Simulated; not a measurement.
# K2NiO2, ωPBEh: a self-consistent calculation at fixed positions

Program: an electronic-structure code (development build), plane waves with its own PAW datasets. The cell matches entry 1530497 of the Crystallography Open Database, at 0.987 times its volume per atom.

## Input

Lengths are in Å, energies in eV and positions fractional. Keys for the starting density, mixing and convergence are left out.

```yaml
crystal:
  lattice:
    - [0.0, 3.936153, 0.0]
    - [3.936153, 0.0, 0.0]
    - [1.968077, 1.968077, -6.392166]
  atoms:
    - { symbol: K, position: [0.6574, 0.6574, 0.6852], spin: 0.0 }
    - { symbol: K, position: [0.3426, 0.3426, 0.3148], spin: 0.0 }
    - { symbol: Ni, position: [0.0, 0.0, 0.0], spin: 2.0 }
    - { symbol: O, position: [0.8686, 0.8686, 0.2628], spin: 0.0 }
    - { symbol: O, position: [0.1314, 0.1314, 0.7372], spin: 0.0 }
kpoints:
  mp_grid: { grid: [3, 3, 2], shift: [0, 0, 0] }
magnetization:
  spin_polarized: true
scf:
  occupations: { method: gaussian, width: 0.0417 }
hamiltonian:
  pseudopotentials: { kind: paw }
  xc: wpbeh
basis:
  ecutwfc: 420
```

## Result

The hybrid ran on the mesh above. Its free energy and density were then corrected to a 5×5×3 mesh, by adding the change that a PBE run showed between the two meshes.

- Free energy: -10053.6918 eV per cell, -2010.7384 eV per atom (its zero depends on the PAW datasets)
- Valence electrons: 48
- k-points at the start of the run: 8
- Spin: collinear
- Total spin moment of the cell: about 2.0 μB

Electrons near each atom are the smooth valence density's integral over a sphere (radii in Å: K 1.40, Ni 1.38, O 0.95). The spheres may overlap, only waves up to 11 Å⁻¹ are summed, and the values aren't ionic charges. The spin moments are the program's own, from other spheres that don't overlap.

| Atom | Electrons | Spin moment, μB |
|---|---|---|
| K 1 | 7.85 | 0.00 |
| K 2 | 7.85 | 0.00 |
| Ni 3 | 18.69 | 1.40 |
| O 4 | 5.70 | 0.25 |
| O 5 | 5.70 | 0.25 |

Long-wave Fourier components of the smooth valence density, as its integral over the cell times exp(-iG·r), in electrons:

| h k l | d, Å | Re | Im |
|---|---|---|---|
| 0 0 1 | 6.392 | 9.68 | 0.00 |
| 0 1 0 | 3.762 | 15.1 | 0.00 |
| 0 1 1 | 3.762 | 15.1 | 0.00 |
| 1 0 0 | 3.762 | 15.1 | 0.00 |
| 1 0 1 | 3.762 | 15.1 | 0.00 |
| 0 0 2 | 3.196 | -2.99 | 0.00 |
| 0 1 2 | 2.891 | 15.9 | 0.00 |
| 0 1 -1 | 2.891 | 15.9 | 0.00 |
| 1 0 2 | 2.891 | 15.9 | 0.00 |
| 1 0 -1 | 2.891 | 15.9 | 0.00 |
| 1 1 1 | 2.783 | 30.9 | 0.00 |
| 1 -1 0 | 2.783 | 30.9 | 0.00 |
| 1 1 0 | 2.552 | 8.19 | 0.00 |
| 1 1 2 | 2.552 | 8.19 | 0.00 |

This state isn't known to be the ground state.
